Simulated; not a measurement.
# Ga2Pt2Mn2, a composed functional: a self-consistent calculation at fixed positions

Program: an electronic-structure code (development build), plane waves with its own PAW datasets. The cell is disordered. It was generated, and needn't be a real material.

## Input

Lengths are in Å, energies in eV and positions fractional. Keys for the starting density, mixing and convergence are left out.

```yaml
crystal:
  lattice:
    - [4.774251, 0.432134, 0.765171]
    - [-0.038128, 4.583586, -0.33361]
    - [0.034063, 0.034915, 4.489137]
  atoms:
    - { symbol: Ga, position: [0.023938, 0.342612, 0.87851] }
    - { symbol: Ga, position: [0.515072, 0.490555, 0.885587] }
    - { symbol: Pt, position: [0.877825, 0.845061, 0.753638] }
    - { symbol: Pt, position: [0.293417, 0.519856, 0.421066] }
    - { symbol: Mn, position: [0.799557, 0.260237, 0.401343] }
    - { symbol: Mn, position: [0.323579, 0.996575, 0.132586] }
kpoints:
  mp_grid: { grid: [4, 4, 4], shift: [0.5, 0.0, 0.5] }
magnetization:
  spin_polarized: false
scf:
  occupations: { method: fermi_dirac }
  lower_state_search: "off"
hamiltonian:
  pseudopotentials: { kind: paw }
  xc: { exchange: { b88: 0.56, rpbe: 0.44 }, correlation: pbe }
basis:
  ecutwfc: 420
```

## Result

- Free energy: -40491.8239 eV per cell, -6748.6373 eV per atom (its zero depends on the PAW datasets)
- Energy extrapolated to zero smearing: -40491.6130 eV per cell
- Valence electrons: 92
- k-points at the start of the run: 32
- Spin: not polarised

Electrons near each atom are the smooth valence density's integral over a sphere (radii in Å: Ga 1.40, Pt 1.40, Mn 1.40). The spheres may overlap, only waves up to 11 Å⁻¹ are summed, and the values aren't ionic charges.

| Atom | Electrons |
|---|---|
| Ga 1 | 12.63 |
| Ga 2 | 12.57 |
| Pt 3 | 17.06 |
| Pt 4 | 17.20 |
| Mn 5 | 14.45 |
| Mn 6 | 14.33 |

Long-wave Fourier components of the smooth valence density, as the integral over the cell of the density times exp(-iG·r), in electrons:

| h k l | d, Å | Re | Im |
|---|---|---|---|
| 1 0 0 | 4.771 | 4.71 | -3.75 |
| 0 1 0 | 4.571 | -11.1 | -8.38 |
| 0 0 1 | 4.414 | 2.00 | 5.41 |
| 1 0 1 | 3.558 | -18.6 | 7.19 |
| 1 1 0 | 3.443 | 11.5 | 1.32 |
| 0 1 -1 | 3.306 | 16.8 | 7.21 |
| 1 -1 0 | 3.175 | 2.86 | 9.11 |
| 0 1 1 | 3.059 | -1.86 | -3.69 |
| 1 0 -1 | 2.995 | 10.0 | -16.2 |
| 1 -1 1 | 2.810 | 4.69 | 9.30 |
| 1 1 1 | 2.805 | -21.1 | -20.0 |
| 1 1 -1 | 2.633 | -1.88 | -11.3 |
| 1 -1 -1 | 2.394 | 9.81 | -28.4 |
| 2 0 0 | 2.386 | -3.97 | 21.1 |

This state isn't known to be the ground state. Spin polarisation was switched off, and a magnetic state may lie much lower.
